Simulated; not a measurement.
# Th2Mg4, LDA: a self-consistent calculation at fixed positions

Program: an electronic-structure code (development build), plane waves with its own PAW datasets. The cell is strained, with displaced atoms. It was generated, and needn't be a real material.

## Input

Lengths are in Å, energies in eV and positions fractional. Keys for the starting density, mixing and convergence are left out.

```yaml
crystal:
  lattice:
    - [-0.009132, 4.270934, 4.249591]
    - [4.380861, -0.067307, 4.307766]
    - [4.359224, 4.307471, -0.045669]
  atoms:
    - { symbol: Th, position: [0.027031, 0.025011, 0.014909] }
    - { symbol: Th, position: [0.160483, 0.266745, 0.267499] }
    - { symbol: Mg, position: [0.643247, 0.662132, 0.625623] }
    - { symbol: Mg, position: [0.137065, 0.652481, 0.609687] }
    - { symbol: Mg, position: [0.609448, 0.607687, 0.09519] }
    - { symbol: Mg, position: [0.653413, 0.115153, 0.657223] }
kpoints:
  mp_grid: { grid: [4, 4, 4], shift: [0.0, 0.5, 0.0] }
magnetization:
  spin_polarized: false
scf:
  occupations: { method: gaussian, width: 0.0182 }
  lower_state_search: "off"
hamiltonian:
  pseudopotentials: { kind: paw }
  xc: lda
basis:
  ecutwfc: 420
```

## Result

- Free energy: -33349.8931 eV per cell, -5558.3155 eV per atom (its zero depends on the PAW datasets)
- Energy extrapolated to zero smearing: -33349.8922 eV per cell
- Valence electrons: 64
- k-points at the start of the run: 32
- Spin: not polarised

Electrons near each atom are the smooth valence density's integral over a sphere (radii in Å: Th 1.40, Mg 1.40). The spheres may overlap, only waves up to 11 Å⁻¹ are summed, and the values aren't ionic charges.

| Atom | Electrons |
|---|---|
| Th 1 | 8.54 |
| Th 2 | 8.55 |
| Mg 3 | 8.98 |
| Mg 4 | 8.98 |
| Mg 5 | 9.03 |
| Mg 6 | 9.02 |

Long-wave Fourier components of the smooth valence density, as its integral over the cell times exp(-iG·r), in electrons:

| h k l | d, Å | Re | Im |
|---|---|---|---|
| 0 1 0 | 5.060 | -2.83 | 5.09 |
| 0 0 1 | 5.027 | -3.45 | 5.48 |
| 1 0 0 | 4.969 | 0.45 | 4.92 |
| 1 1 1 | 4.955 | -5.78 | -9.28 |
| 0 1 1 | 4.375 | -3.90 | -0.45 |
| 1 0 1 | 4.322 | -6.10 | -4.46 |
| 1 1 0 | 4.301 | 2.23 | -4.83 |
| 0 1 -1 | 3.086 | 7.68 | -5.09 |
| 1 -1 0 | 3.085 | 7.16 | 4.19 |
| 1 2 1 | 3.071 | 7.12 | 5.81 |
| 1 1 2 | 3.064 | 7.72 | -6.40 |
| 1 0 -1 | 3.063 | 6.94 | 3.35 |
| 2 1 1 | 3.012 | 4.51 | 5.61 |
| 0 2 1 | 2.644 | 18.1 | 5.18 |

This state isn't known to be the ground state.
